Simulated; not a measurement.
# KF3Co, PBE +U with spin-orbit coupling: a self-consistent calculation at fixed positions

Program: an electronic-structure code (development build), plane waves with its own PAW datasets. The cell matches entry 2310428 of the Crystallography Open Database, at 1.031 times its volume per atom.

## Input

Lengths are in Å, energies in eV and positions fractional. Keys for the starting density, mixing and convergence are left out.

```yaml
crystal:
  lattice:
    - [4.11227, 0.0, 0.0]
    - [0.0, 4.11227, 0.0]
    - [0.0, 0.0, 4.11227]
  atoms:
    - { symbol: K, position: [0.0, 0.0, 0.0] }
    - { symbol: F, position: [0.0, 0.5, 0.5] }
    - { symbol: F, position: [0.5, 0.0, 0.5] }
    - { symbol: F, position: [0.5, 0.5, 0.0] }
    - { symbol: Co, position: [0.5, 0.5, 0.5], spin: 3, spin_axis: [0.0, 0.0, 1.0] }
kpoints:
  mp_grid: { grid: [5, 5, 5], shift: [0.0, 0.0, 0.0] }
magnetization:
  noncollinear: true
  spin_orbit: true
scf:
  occupations: { method: fermi_dirac }
hamiltonian:
  pseudopotentials: { kind: paw_fr }
  xc: pbe
  hubbard:
    projectors: all-electron-ortho-atomic
    sites: [{ species: Co, l: d, u_eff: 1.66 }]
basis:
  ecutwfc: 420
```

## Result

- Free energy: -9091.6443 eV per cell, -1818.3289 eV per atom (its zero depends on the PAW datasets)
- Energy extrapolated to zero smearing: -9091.6442 eV per cell
- Valence electrons: 47
- k-points at the start of the run: 125 (the crystal's symmetry wasn't imposed)
- Spin: spinor wavefunctions
- Total spin moment of the cell: about (0.0, 0.0, 3.0) μB

Electrons near each atom are the smooth valence density's integral over a sphere (radii in Å: K 1.40, F 0.96, Co 1.39). The spheres may overlap, only waves up to 11 Å⁻¹ are summed, and the values aren't ionic charges. The spin moments are the program's own, under a smooth weight round each atom that overlaps its neighbours', so an atom can show some of a neighbour's spin and they needn't add up to the total.

| Atom | Electrons | Spin moment (x, y, z), μB |
|---|---|---|
| K 1 | 7.81 | 0.00, 0.00, 0.00 |
| F 2 | 6.71 | 0.00, 0.00, 0.21 |
| F 3 | 6.71 | 0.00, 0.00, 0.21 |
| F 4 | 6.71 | 0.00, 0.00, 0.23 |
| Co 5 | 16.34 | 0.00, 0.00, 2.65 |

Eigenvalues of the Hubbard occupation matrices (spin and orbital together):

- Co 5 3d: 0.05 0.10 0.10 1.00 1.00 1.00 1.00 1.00 1.00 1.00

Long-wave Fourier components of the smooth valence density, as its integral over the cell times exp(-iG·r), in electrons:

| h k l | d, Å | Re | Im |
|---|---|---|---|
| 0 0 1 | 4.112 | -13.9 | 0.00 |
| 0 1 0 | 4.112 | -13.9 | 0.00 |
| 1 0 0 | 4.112 | -13.9 | 0.00 |
| 0 1 1 | 2.908 | 11.7 | 0.00 |
| 0 1 -1 | 2.908 | 11.7 | 0.00 |
| 1 0 1 | 2.908 | 11.7 | 0.00 |
| 1 0 -1 | 2.908 | 11.7 | 0.00 |
| 1 1 0 | 2.908 | 11.7 | 0.00 |
| 1 -1 0 | 2.908 | 11.6 | 0.00 |
| 1 1 1 | 2.374 | 7.10 | 0.00 |
| 1 1 -1 | 2.374 | 7.10 | 0.00 |
| 1 -1 1 | 2.374 | 7.12 | 0.00 |
| 1 -1 -1 | 2.374 | 7.12 | 0.00 |
| 0 0 2 | 2.056 | 25.3 | 0.00 |

A later search on this cell and these settings reached a state 3.3 meV per atom lower, so the state above isn't the ground state.
